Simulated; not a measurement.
# PdGa3N, PBE: a self-consistent calculation at fixed positions

Program: an electronic-structure code (development build), plane waves with its own PAW datasets. The cell is a known structure type with other elements put in, then strained and with its atoms displaced. It was generated, and needn't be a real material.

## Input

Lengths are in Å, energies in eV and positions fractional. Keys for the starting density, mixing and convergence are left out.

```yaml
crystal:
  lattice:
    - [4.127939, 0.02144, -0.092974]
    - [0.02144, 4.149406, -0.097643]
    - [-0.092974, -0.097643, 4.198981]
  atoms:
    - { symbol: Pd, position: [0.985563, 0.012736, 0.018789] }
    - { symbol: Ga, position: [0.038259, 0.531118, 0.48643] }
    - { symbol: Ga, position: [0.521157, 0.982122, 0.510958] }
    - { symbol: Ga, position: [0.520322, 0.488083, 0.997945] }
    - { symbol: "N", position: [0.537943, 0.487702, 0.50571] }
kpoints:
  mp_grid: { grid: [5, 4, 4], shift: [0.5, 0.5, 0.0] }
magnetization:
  spin_polarized: false
scf:
  occupations: { method: fermi_dirac }
  lower_state_search: "off"
hamiltonian:
  pseudopotentials: { kind: paw }
  xc: pbe
basis:
  ecutwfc: 420
```

## Result

- Free energy: -18704.3390 eV per cell, -3740.8678 eV per atom (its zero depends on the PAW datasets)
- Energy extrapolated to zero smearing: -18704.3097 eV per cell
- Valence electrons: 62
- k-points at the start of the run: 40
- Spin: not polarised

Electrons near each atom are the smooth valence density's integral over a sphere (radii in Å: Pd 1.40, Ga 1.40, N 1.02). The spheres may overlap, only waves up to 11 Å⁻¹ are summed, and the values aren't ionic charges.

| Atom | Electrons |
|---|---|
| Pd 1 | 17.20 |
| Ga 2 | 12.17 |
| Ga 3 | 12.18 |
| Ga 4 | 12.14 |
| N 5 | 4.95 |

Long-wave Fourier components of the smooth valence density, as its integral over the cell times exp(-iG·r), in electrons:

| h k l | d, Å | Re | Im |
|---|---|---|---|
| 0 0 1 | 4.192 | -0.33 | -1.58 |
| 0 1 0 | 4.146 | -0.17 | 0.98 |
| 1 0 0 | 4.125 | -0.39 | 2.49 |
| 0 1 -1 | 3.019 | 5.80 | -3.89 |
| 1 0 -1 | 3.008 | 6.22 | 5.35 |
| 1 1 0 | 2.937 | 6.63 | 3.10 |
| 1 -1 0 | 2.911 | 5.53 | 1.66 |
| 0 1 1 | 2.882 | 5.46 | -4.23 |
| 1 0 1 | 2.877 | 5.54 | -0.59 |
| 1 1 -1 | 2.482 | 30.0 | -2.54 |
| 1 -1 1 | 2.393 | 29.9 | -2.14 |
| 1 -1 -1 | 2.390 | 29.5 | -0.64 |
| 1 1 1 | 2.336 | 29.1 | -4.10 |
| 0 0 2 | 2.096 | 31.4 | -1.60 |

This state isn't known to be the ground state.
